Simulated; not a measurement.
# O2Pa, PBE: a self-consistent calculation at fixed positions

Program: an electronic-structure code (development build), plane waves with its own PAW datasets. The cell is a crystal's, with a point defect. It was generated, and needn't be a real material.

## Input

Lengths are in Å, energies in eV and positions fractional. Keys for the starting density, mixing and convergence are left out.

```yaml
crystal:
  lattice:
    - [0.012242, 2.686261, 2.736635]
    - [2.710488, -0.009227, 2.758104]
    - [2.689586, 2.686828, 0.011674]
  atoms:
    - { symbol: O, position: [0.985282, 0.057417, 0.949269] }
    - { symbol: O, position: [0.21338, 0.293848, 0.274129] }
    - { symbol: Pa, position: [0.737392, 0.763102, 0.729975] }
kpoints:
  mp_grid: { grid: [6, 6, 6], shift: [0.5, 0.5, 0.5] }
magnetization:
  spin_polarized: false
scf:
  occupations: { method: fermi_dirac }
  lower_state_search: "off"
hamiltonian:
  pseudopotentials: { kind: paw }
  xc: pbe
basis:
  ecutwfc: 420
```

## Result

- Free energy: -14785.6974 eV per cell, -4928.5658 eV per atom (its zero depends on the PAW datasets)
- Energy extrapolated to zero smearing: -14785.6333 eV per cell
- Valence electrons: 25
- k-points at the start of the run: 108
- Spin: not polarised

Electrons near each atom are the smooth valence density's integral over a sphere (radii in Å: O 0.95, Pa 1.40). The spheres may overlap, only waves up to 11 Å⁻¹ are summed, and the values aren't ionic charges.

| Atom | Electrons |
|---|---|
| O 1 | 5.77 |
| O 2 | 5.58 |
| Pa 3 | 9.69 |

Long-wave Fourier components of the smooth valence density, as the integral over the cell of the density times exp(-iG·r), in electrons:

| h k l | d, Å | Re | Im |
|---|---|---|---|
| 0 1 0 | 3.147 | 3.47 | -1.00 |
| 1 1 1 | 3.133 | 6.14 | -0.27 |
| 0 0 1 | 3.115 | 3.05 | 1.88 |
| 1 0 0 | 3.115 | 5.23 | 0.95 |
| 1 1 0 | 2.741 | -4.10 | -0.90 |
| 0 1 1 | 2.694 | -3.45 | 1.34 |
| 1 0 1 | 2.691 | -4.06 | 0.54 |
| 1 2 1 | 1.933 | 6.76 | -2.14 |
| 0 1 -1 | 1.924 | 6.48 | -2.47 |
| 2 1 1 | 1.917 | 7.05 | 0.78 |
| 1 0 -1 | 1.910 | 6.78 | 0.34 |
| 1 -1 0 | 1.907 | 6.34 | 2.82 |
| 1 1 2 | 1.901 | 6.58 | 0.40 |
| 1 2 0 | 1.655 | 2.44 | 0.10 |

This state isn't known to be the ground state.
